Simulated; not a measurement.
# Ir3Bi2, PBE: a self-consistent calculation at fixed positions

Program: an electronic-structure code (development build), plane waves with its own PAW datasets. The cell is a known structure type with other elements put in, then strained and with its atoms displaced. It was generated, and needn't be a real material.

## Input

Lengths are in Å, energies in eV and positions fractional. Keys for the starting density, mixing and convergence are left out.

```yaml
crystal:
  lattice:
    - [0.742224, -3.450914, -0.019624]
    - [0.736852, -1.665352, -3.060906]
    - [7.798263, 3.45336, 0.036061]
  atoms:
    - { symbol: Ir, position: [0.385177, 0.81836, 0.633893] }
    - { symbol: Ir, position: [0.622928, 0.175129, 0.381869] }
    - { symbol: Ir, position: [0.971347, 0.983921, 0.005228] }
    - { symbol: Bi, position: [0.844785, 0.553642, 0.18823] }
    - { symbol: Bi, position: [0.255311, 0.390921, 0.801139] }
kpoints:
  mp_grid: { grid: [6, 6, 2], shift: [0.0, 0.5, 0.0] }
magnetization:
  spin_polarized: false
scf:
  occupations: { method: fermi_dirac }
  lower_state_search: "off"
hamiltonian:
  pseudopotentials: { kind: paw }
  xc: pbe
basis:
  ecutwfc: 420
```

## Result

- Free energy: -60591.4806 eV per cell, -12118.2961 eV per atom (its zero depends on the PAW datasets)
- Energy extrapolated to zero smearing: -60591.4327 eV per cell
- Valence electrons: 81
- k-points at the start of the run: 36
- Spin: not polarised

Electrons near each atom are the smooth valence density's integral over a sphere (radii in Å: Ir 1.40, Bi 1.40). The spheres may overlap, only waves up to 11 Å⁻¹ are summed, and the values aren't ionic charges.

| Atom | Electrons |
|---|---|
| Ir 1 | 16.32 |
| Ir 2 | 16.02 |
| Ir 3 | 16.57 |
| Bi 4 | 13.46 |
| Bi 5 | 13.60 |

Long-wave Fourier components of the smooth valence density, as its integral over the cell times exp(-iG·r), in electrons:

| h k l | d, Å | Re | Im |
|---|---|---|---|
| 0 0 1 | 8.292 | 3.02 | 0.89 |
| 0 0 2 | 4.146 | -3.38 | -1.87 |
| 1 1 0 | 3.053 | 4.43 | 4.41 |
| 0 1 0 | 3.052 | 5.22 | -1.20 |
| 1 0 -1 | 3.022 | -1.56 | 6.58 |
| 1 1 -1 | 2.987 | -1.79 | 1.22 |
| 0 1 1 | 2.980 | -6.45 | 1.72 |
| 1 0 0 | 2.962 | -0.66 | 0.81 |
| 0 0 3 | 2.764 | 9.99 | -4.19 |
| 0 1 -1 | 2.761 | 4.58 | 0.10 |
| 1 1 1 | 2.756 | 4.80 | 3.23 |
| 1 0 -2 | 2.731 | 10.4 | 7.65 |
| 1 1 -2 | 2.618 | 37.4 | 1.79 |
| 0 1 2 | 2.608 | 36.4 | 2.16 |

This state isn't known to be the ground state.
